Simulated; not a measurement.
# La10Fe10As10O10, PBE: a self-consistent calculation at fixed positions

Program: an electronic-structure code (development build), plane waves with its own PAW datasets. The cell is a slab in vacuum. It was generated, and needn't be a real material.

## Input

Lengths are in Å, energies in eV and positions fractional. Keys for the starting density, mixing and convergence are left out.

```yaml
crystal:
  lattice:
    - [4.022027, 0.0, 0.0]
    - [0.070156, -9.659123, 0.0]
    - [0.0, 0.0, 27.685219]
  atoms:
    - { symbol: La, position: [0.255865, 0.081643, 0.056328] }
    - { symbol: La, position: [0.247252, 0.894663, 0.184798] }
    - { symbol: La, position: [0.183415, 0.725163, 0.316979] }
    - { symbol: La, position: [0.188972, 0.543755, 0.447228] }
    - { symbol: La, position: [0.199824, 0.371337, 0.583972] }
    - { symbol: La, position: [0.727689, 0.759502, 0.080417] }
    - { symbol: La, position: [0.76261, 0.570769, 0.214308] }
    - { symbol: La, position: [0.728227, 0.397336, 0.341892] }
    - { symbol: La, position: [0.711502, 0.225436, 0.478376] }
    - { symbol: La, position: [0.739167, 0.057897, 0.605515] }
    - { symbol: Fe, position: [0.21722, 0.454281, 0.033781] }
    - { symbol: Fe, position: [0.234942, 0.289692, 0.163674] }
    - { symbol: Fe, position: [0.24492, 0.097128, 0.29778] }
    - { symbol: Fe, position: [0.231022, 0.916703, 0.434692] }
    - { symbol: Fe, position: [0.238176, 0.739078, 0.558183] }
    - { symbol: Fe, position: [0.759012, 0.358368, 0.098274] }
    - { symbol: Fe, position: [0.764417, 0.203313, 0.231093] }
    - { symbol: Fe, position: [0.723483, 0.033173, 0.359691] }
    - { symbol: Fe, position: [0.706159, 0.867647, 0.496467] }
    - { symbol: Fe, position: [0.737641, 0.685229, 0.628107] }
    - { symbol: As, position: [0.254494, 0.497644, 0.121735] }
    - { symbol: As, position: [0.260628, 0.324274, 0.249938] }
    - { symbol: As, position: [0.211063, 0.155383, 0.381969] }
    - { symbol: As, position: [0.27704, 0.958229, 0.513312] }
    - { symbol: As, position: [0.225039, 0.805225, 0.645034] }
    - { symbol: As, position: [0.730225, 0.333717, 0.01677] }
    - { symbol: As, position: [0.770857, 0.165769, 0.140825] }
    - { symbol: As, position: [0.71461, 0.988354, 0.274346] }
    - { symbol: As, position: [0.73188, 0.811397, 0.40762] }
    - { symbol: As, position: [0.716419, 0.632642, 0.535245] }
    - { symbol: O, position: [0.241178, 0.874512, 0.102709] }
    - { symbol: O, position: [0.234528, 0.704581, 0.231861] }
    - { symbol: O, position: [0.210159, 0.516924, 0.362865] }
    - { symbol: O, position: [0.206145, 0.33933, 0.493516] }
    - { symbol: O, position: [0.206257, 0.173367, 0.627773] }
    - { symbol: O, position: [0.771705, 0.96391, 0.034893] }
    - { symbol: O, position: [0.76061, 0.79084, 0.166291] }
    - { symbol: O, position: [0.714519, 0.611006, 0.298025] }
    - { symbol: O, position: [0.721913, 0.424307, 0.422165] }
    - { symbol: O, position: [0.729763, 0.276701, 0.560314] }
kpoints:
  mp_grid: { grid: [5, 2, 1], shift: [0.5, 0.0, 0.0] }
magnetization:
  spin_polarized: false
scf:
  occupations: { method: fermi_dirac }
  lower_state_search: "off"
hamiltonian:
  pseudopotentials: { kind: paw }
  xc: pbe
basis:
  ecutwfc: 420
```

## Result

- Free energy: -161579.2639 eV per cell, -4039.4816 eV per atom (its zero depends on the PAW datasets)
- Energy extrapolated to zero smearing: -161578.8033 eV per cell
- Valence electrons: 480
- k-points at the start of the run: 6
- Spin: not polarised

Electrons near each atom are the smooth valence density's integral over a sphere (radii in Å: La 1.40, Fe 1.40, As 1.40, O 0.95). The spheres may overlap, only waves up to 11 Å⁻¹ are summed, and the values aren't ionic charges.

| Atom | Electrons |
|---|---|
| La 1 | 8.25 |
| La 2 | 8.42 |
| La 3 | 8.32 |
| La 4 | 8.30 |
| La 5 | 8.35 |
| La 6 | 8.28 |
| La 7 | 8.26 |
| La 8 | 8.35 |
| La 9 | 8.31 |
| La 10 | 8.22 |
| Fe 11 | 15.54 |
| Fe 12 | 15.87 |
| Fe 13 | 15.84 |
| Fe 14 | 15.88 |
| Fe 15 | 15.80 |
| Fe 16 | 16.00 |
| Fe 17 | 15.75 |
| Fe 18 | 15.74 |
| Fe 19 | 16.21 |
| Fe 20 | 15.47 |
| As 21 | 14.26 |
| As 22 | 14.31 |
| As 23 | 14.22 |
| As 24 | 14.84 |
| As 25 | 14.13 |
| As 26 | 14.24 |
| As 27 | 14.42 |
| As 28 | 14.38 |
| As 29 | 14.26 |
| As 30 | 14.28 |
| O 31 | 5.73 |
| O 32 | 5.72 |
| O 33 | 5.71 |
| O 34 | 5.71 |
| O 35 | 5.66 |
| O 36 | 5.63 |
| O 37 | 5.71 |
| O 38 | 5.72 |
| O 39 | 5.71 |
| O 40 | 5.74 |

Long-wave Fourier components of the smooth valence density, as the integral over the cell of the density times exp(-iG·r), in electrons:

| h k l | d, Å | Re | Im |
|---|---|---|---|
| 0 0 1 | 27.685 | -97.1 | -178 |
| 0 0 2 | 13.843 | 50.5 | -81.5 |
| 0 1 0 | 9.659 | 22.4 | -13.0 |
| 0 0 3 | 9.228 | -7.70 | -1.65 |
| 0 1 1 | 9.120 | -97.3 | -75.0 |
| 0 1 -1 | 9.120 | 6.31 | -47.4 |
| 0 1 2 | 7.921 | -10.1 | 56.5 |
| 0 1 -2 | 7.921 | -13.4 | -9.25 |
| 0 0 4 | 6.921 | -18.4 | -44.6 |
| 0 1 3 | 6.673 | -6.94 | -2.36 |
| 0 1 -3 | 6.673 | 15.8 | -10.0 |
| 0 1 4 | 5.626 | -5.88 | 1.42 |
| 0 1 -4 | 5.626 | 7.51 | -20.2 |
| 0 0 5 | 5.537 | 8.07 | -25.0 |

This state isn't known to be the ground state. Spin polarisation was switched off, and a magnetic state may lie much lower.
